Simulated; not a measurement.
# CH4, a composed functional: a self-consistent calculation at fixed positions

Program: an electronic-structure code (development build), plane waves with its own PAW datasets. The system is an isolated atom, molecule or cluster in a periodic box.

## Input

Lengths are in Å, energies in eV and positions fractional. Keys for the starting density, mixing and convergence are left out.

```yaml
crystal:
  lattice:
    - [11.770174, 0.0, 0.0]
    - [0.0, 11.412058, 0.0]
    - [0.0, 0.0, 11.69418]
  atoms:
    - { symbol: C, position: [0.508330759, 0.493793612, 0.500311189] }
    - { symbol: H, position: [0.569899841, 0.556403053, 0.469693429] }
    - { symbol: H, position: [0.430100159, 0.540655603, 0.528787472] }
    - { symbol: H, position: [0.485515605, 0.443596947, 0.432895176] }
    - { symbol: H, position: [0.546501271, 0.448032807, 0.567104824] }
kpoints:
  mp_grid: { grid: [1, 1, 1], shift: [0.0, 0.0, 0.0] }
magnetization:
  spin_polarized: false
scf:
  occupations: { method: gaussian, width: 0.0233 }
  lower_state_search: "off"
hamiltonian:
  pseudopotentials: { kind: paw }
  xc: { exchange: r2scan, correlation: pbe }
basis:
  ecutwfc: 500
```

## Result

- Free energy: -317.0612 eV per cell, -63.4122 eV per atom (its zero depends on the PAW datasets)
- Energy extrapolated to zero smearing: -317.0612 eV per cell
- Valence electrons: 8
- k-points at the start of the run: 1
- Spin: not polarised

Electrons near each atom are the smooth valence density's integral over a sphere (radii in Å: C 1.06, H 0.66). The spheres may overlap, only waves up to 11 Å⁻¹ are summed, and the values aren't ionic charges.

| Atom | Electrons |
|---|---|
| C 1 | 4.75 |
| H 2 | 0.90 |
| H 3 | 0.85 |
| H 4 | 0.99 |
| H 5 | 0.94 |

Long-wave Fourier components of the smooth valence density, as its integral over the cell times exp(-iG·r), in electrons:

| h k l | d, Å | Re | Im |
|---|---|---|---|
| 1 0 0 | 11.770 | -7.53 | 0.39 |
| 0 0 1 | 11.694 | -7.56 | 0.00 |
| 0 1 0 | 11.412 | -7.54 | -0.21 |
| 1 0 1 | 8.296 | 7.13 | -0.35 |
| 1 0 -1 | 8.296 | 7.11 | -0.37 |
| 1 1 0 | 8.193 | 7.13 | -0.12 |
| 1 -1 0 | 8.193 | 7.08 | -0.60 |
| 0 1 1 | 8.168 | 7.14 | 0.16 |
| 0 1 -1 | 8.168 | 7.12 | 0.18 |
| 1 1 1 | 6.710 | -6.75 | 0.21 |
| 1 1 -1 | 6.710 | -6.73 | 0.06 |
| 1 -1 1 | 6.710 | -6.70 | 0.45 |
| 1 -1 -1 | 6.710 | -6.70 | 0.61 |
| 2 0 0 | 5.885 | 6.29 | -0.69 |

This state isn't known to be the ground state.
